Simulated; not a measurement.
# Se4HgIn2, r2SCAN: a self-consistent calculation at fixed positions

Program: an electronic-structure code (development build), plane waves with its own PAW datasets. The cell matches entry 1537377 of the Crystallography Open Database, at 0.975 times its volume per atom.

## Input

Lengths are in Å, energies in eV and positions fractional. Keys for the starting density, mixing and convergence are left out.

```yaml
crystal:
  lattice:
    - [0.0, 5.716033, 0.0]
    - [5.716033, 0.0, 0.0]
    - [2.858017, 2.858017, -5.850901]
  atoms:
    - { symbol: Se, position: [0.367, 0.407, 0.726] }
    - { symbol: Se, position: [0.593, 0.093, 0.274] }
    - { symbol: Se, position: [0.907, 0.867, 0.726] }
    - { symbol: Se, position: [0.133, 0.633, 0.274] }
    - { symbol: Hg, position: [0.0, 0.0, 0.0] }
    - { symbol: In, position: [0.75, 0.25, 0.5] }
    - { symbol: In, position: [0.5, 0.5, 0.0] }
kpoints:
  mp_grid: { grid: [4, 4, 3], shift: [0.5, 0.5, 0.5] }
magnetization:
  spin_polarized: false
scf:
  occupations: { method: cold, width: 0.2564 }
  lower_state_search: "off"
hamiltonian:
  pseudopotentials: { kind: paw }
  xc: r2scan
basis:
  ecutwfc: 500
```

## Result

- Free energy: -46967.9118 eV per cell, -6709.7017 eV per atom (its zero depends on the PAW datasets)
- Energy extrapolated to zero smearing: -46967.9118 eV per cell
- Valence electrons: 110
- k-points at the start of the run: 24
- Spin: not polarised

Electrons near each atom are the smooth valence density's integral over a sphere (radii in Å: Se 1.40, Hg 1.40, In 1.40). The spheres may overlap, only waves up to 11 Å⁻¹ are summed, and the values aren't ionic charges.

| Atom | Electrons |
|---|---|
| Se 1 | 15.10 |
| Se 2 | 15.10 |
| Se 3 | 15.10 |
| Se 4 | 15.10 |
| Hg 5 | 18.69 |
| In 6 | 11.56 |
| In 7 | 11.49 |

Long-wave Fourier components of the smooth valence density, as its integral over the cell times exp(-iG·r), in electrons:

| h k l | d, Å | Re | Im |
|---|---|---|---|
| 0 0 1 | 5.851 | 8.77 | 0.00 |
| 0 1 0 | 5.136 | 6.36 | -5.07 |
| 0 1 1 | 5.136 | 6.36 | 5.07 |
| 1 0 0 | 5.136 | 6.36 | 5.07 |
| 1 0 1 | 5.136 | 6.36 | -5.07 |
| 1 1 1 | 4.042 | 14.3 | 0.00 |
| 1 -1 0 | 4.042 | 14.3 | 0.00 |
| 1 1 0 | 3.325 | 30.0 | 45.3 |
| 1 -1 1 | 3.325 | 30.0 | 45.3 |
| 1 -1 -1 | 3.325 | 30.0 | -45.3 |
| 1 1 2 | 3.325 | 30.0 | -45.3 |
| 0 1 -1 | 3.222 | 5.28 | 10.9 |
| 0 1 2 | 3.222 | 5.28 | -10.9 |
| 1 0 2 | 3.222 | 5.28 | 10.9 |

This state isn't known to be the ground state.
